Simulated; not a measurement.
# Cr2Mn2F10, r2SCAN: a self-consistent calculation at fixed positions

Program: an electronic-structure code (development build), plane waves with its own PAW datasets. The cell is strained, with displaced atoms. It was generated, and needn't be a real material.

## Input

Lengths are in Å, energies in eV and positions fractional. Keys for the starting density, mixing and convergence are left out.

```yaml
crystal:
  lattice:
    - [4.100659, 3.018717, 0.145957]
    - [4.220208, -3.187009, 0.073659]
    - [2.815959, -0.136883, -6.570056]
  atoms:
    - { symbol: Cr, position: [0.977898, 0.002985, 0.998746] }
    - { symbol: Cr, position: [0.994524, 0.033005, 0.49505] }
    - { symbol: Mn, position: [0.509368, 0.493142, 0.750696] }
    - { symbol: Mn, position: [0.513117, 0.497067, 0.250376] }
    - { symbol: F, position: [0.935174, 0.069489, 0.75231] }
    - { symbol: F, position: [0.093514, 0.930142, 0.248433] }
    - { symbol: F, position: [0.70897, 0.278786, 0.03962] }
    - { symbol: F, position: [0.711876, 0.296952, 0.448705] }
    - { symbol: F, position: [0.304982, 0.68956, 0.977838] }
    - { symbol: F, position: [0.355866, 0.680516, 0.525084] }
    - { symbol: F, position: [0.255547, 0.229189, 0.872142] }
    - { symbol: F, position: [0.814779, 0.729432, 0.618273] }
    - { symbol: F, position: [0.751485, 0.777381, 0.137911] }
    - { symbol: F, position: [0.202059, 0.267445, 0.385149] }
kpoints:
  mp_grid: { grid: [4, 4, 3], shift: [0.0, 0.0, 0.0] }
magnetization:
  spin_polarized: false
scf:
  occupations: { method: fermi_dirac, width: 0.1135 }
  lower_state_search: "off"
hamiltonian:
  pseudopotentials: { kind: paw }
  xc: r2scan
basis:
  ecutwfc: 500
```

## Result

- Free energy: -22669.0766 eV per cell, -1619.2198 eV per atom (its zero depends on the PAW datasets)
- Energy extrapolated to zero smearing: -22668.6690 eV per cell
- Valence electrons: 128
- k-points at the start of the run: 26
- Spin: not polarised

Electrons near each atom are the smooth valence density's integral over a sphere (radii in Å: Cr 1.40, Mn 1.40, F 0.96). The spheres may overlap, only waves up to 11 Å⁻¹ are summed, and the values aren't ionic charges.

| Atom | Electrons |
|---|---|
| Cr 1 | 15.27 |
| Cr 2 | 15.19 |
| Mn 3 | 14.42 |
| Mn 4 | 14.49 |
| F 5 | 6.86 |
| F 6 | 6.79 |
| F 7 | 6.82 |
| F 8 | 6.87 |
| F 9 | 6.74 |
| F 10 | 6.76 |
| F 11 | 6.74 |
| F 12 | 6.73 |
| F 13 | 6.79 |
| F 14 | 6.81 |

Long-wave Fourier components of the smooth valence density, as its integral over the cell times exp(-iG·r), in electrons:

| h k l | d, Å | Re | Im |
|---|---|---|---|
| 0 0 1 | 6.641 | -0.61 | -2.24 |
| 0 1 0 | 4.903 | 1.46 | -3.95 |
| 1 0 0 | 4.774 | 3.96 | 3.73 |
| 0 1 1 | 4.531 | 4.99 | 1.16 |
| 1 0 1 | 4.328 | -0.93 | 0.64 |
| 1 1 1 | 4.054 | -0.57 | 3.70 |
| 1 1 0 | 3.866 | 56.1 | -2.56 |
| 1 0 -1 | 3.542 | -2.45 | -0.27 |
| 0 1 -1 | 3.539 | 2.31 | 1.94 |
| 0 0 2 | 3.320 | 6.94 | 1.51 |
| 1 1 2 | 3.160 | 10.5 | 1.57 |
| 0 1 2 | 3.144 | 46.1 | -1.48 |
| 1 -1 0 | 3.100 | 50.3 | 3.90 |
| 1 0 2 | 3.039 | 43.1 | 0.17 |

This state isn't known to be the ground state.
